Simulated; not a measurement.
# Li4C4N4, a composed functional: a self-consistent calculation at fixed positions

Program: an electronic-structure code (development build), plane waves with its own PAW datasets. The cell is disordered. It was generated, and needn't be a real material.

## Input

Lengths are in Å, energies in eV and positions fractional. Keys for the starting density, mixing and convergence are left out.

```yaml
crystal:
  lattice:
    - [5.78356, -0.214635, -0.095076]
    - [0.681561, 6.732339, -0.47218]
    - [-0.398117, -0.122695, 6.25832]
  atoms:
    - { symbol: Li, position: [0.341607, 0.374708, 0.141491] }
    - { symbol: Li, position: [0.687486, 0.666457, 0.949771] }
    - { symbol: Li, position: [0.28342, 0.997251, 0.775589] }
    - { symbol: Li, position: [0.026947, 0.723855, 0.388205] }
    - { symbol: C, position: [0.326756, 0.501766, 0.666388] }
    - { symbol: C, position: [0.326544, 0.971781, 0.218745] }
    - { symbol: C, position: [0.693617, 0.453039, 0.480644] }
    - { symbol: C, position: [0.563946, 0.79735, 0.475083] }
    - { symbol: "N", position: [0.886384, 0.129635, 0.474743] }
    - { symbol: "N", position: [0.626199, 0.265948, 0.77614] }
    - { symbol: "N", position: [0.007734, 0.351281, 0.789909] }
    - { symbol: "N", position: [0.931599, 0.013166, 0.060985] }
kpoints:
  mp_grid: { grid: [3, 3, 3], shift: [0.5, 0.0, 0.5] }
magnetization:
  spin_polarized: false
scf:
  occupations: { method: fermi_dirac }
  lower_state_search: "off"
hamiltonian:
  pseudopotentials: { kind: paw }
  xc: { exchange: r2scan, correlation: pbe }
basis:
  ecutwfc: 500
```

## Result

- Free energy: -3325.3914 eV per cell, -277.1160 eV per atom (its zero depends on the PAW datasets)
- Energy extrapolated to zero smearing: -3325.2615 eV per cell
- Valence electrons: 48
- k-points at the start of the run: 14
- Spin: not polarised

Electrons near each atom are the smooth valence density's integral over a sphere (radii in Å: Li 1.40, C 1.06, N 1.02). The spheres may overlap, only waves up to 11 Å⁻¹ are summed, and the values aren't ionic charges.

| Atom | Electrons |
|---|---|
| Li 1 | 2.16 |
| Li 2 | 2.18 |
| Li 3 | 2.21 |
| Li 4 | 2.23 |
| C 5 | 2.94 |
| C 6 | 2.94 |
| C 7 | 2.90 |
| C 8 | 2.95 |
| N 9 | 4.07 |
| N 10 | 4.14 |
| N 11 | 4.15 |
| N 12 | 4.15 |

Long-wave Fourier components of the smooth valence density, as its integral over the cell times exp(-iG·r), in electrons:

| h k l | d, Å | Re | Im |
|---|---|---|---|
| 0 1 0 | 6.741 | 1.51 | -6.27 |
| 0 0 1 | 6.227 | -4.02 | 4.89 |
| 1 0 0 | 5.761 | 1.06 | 3.84 |
| 0 1 -1 | 4.796 | -4.01 | 5.77 |
| 1 1 0 | 4.510 | 7.00 | -4.21 |
| 1 0 -1 | 4.392 | 3.66 | -1.89 |
| 0 1 1 | 4.380 | 10.2 | -8.75 |
| 1 -1 0 | 4.260 | 1.87 | 2.91 |
| 1 0 1 | 4.082 | 0.59 | -4.00 |
| 1 1 -1 | 3.876 | -3.34 | 1.57 |
| 1 -1 1 | 3.521 | 2.23 | -6.03 |
| 1 -1 -1 | 3.511 | 5.78 | 1.75 |
| 1 1 1 | 3.463 | -1.34 | 1.47 |
| 0 2 0 | 3.371 | 2.60 | 3.11 |

This state isn't known to be the ground state.
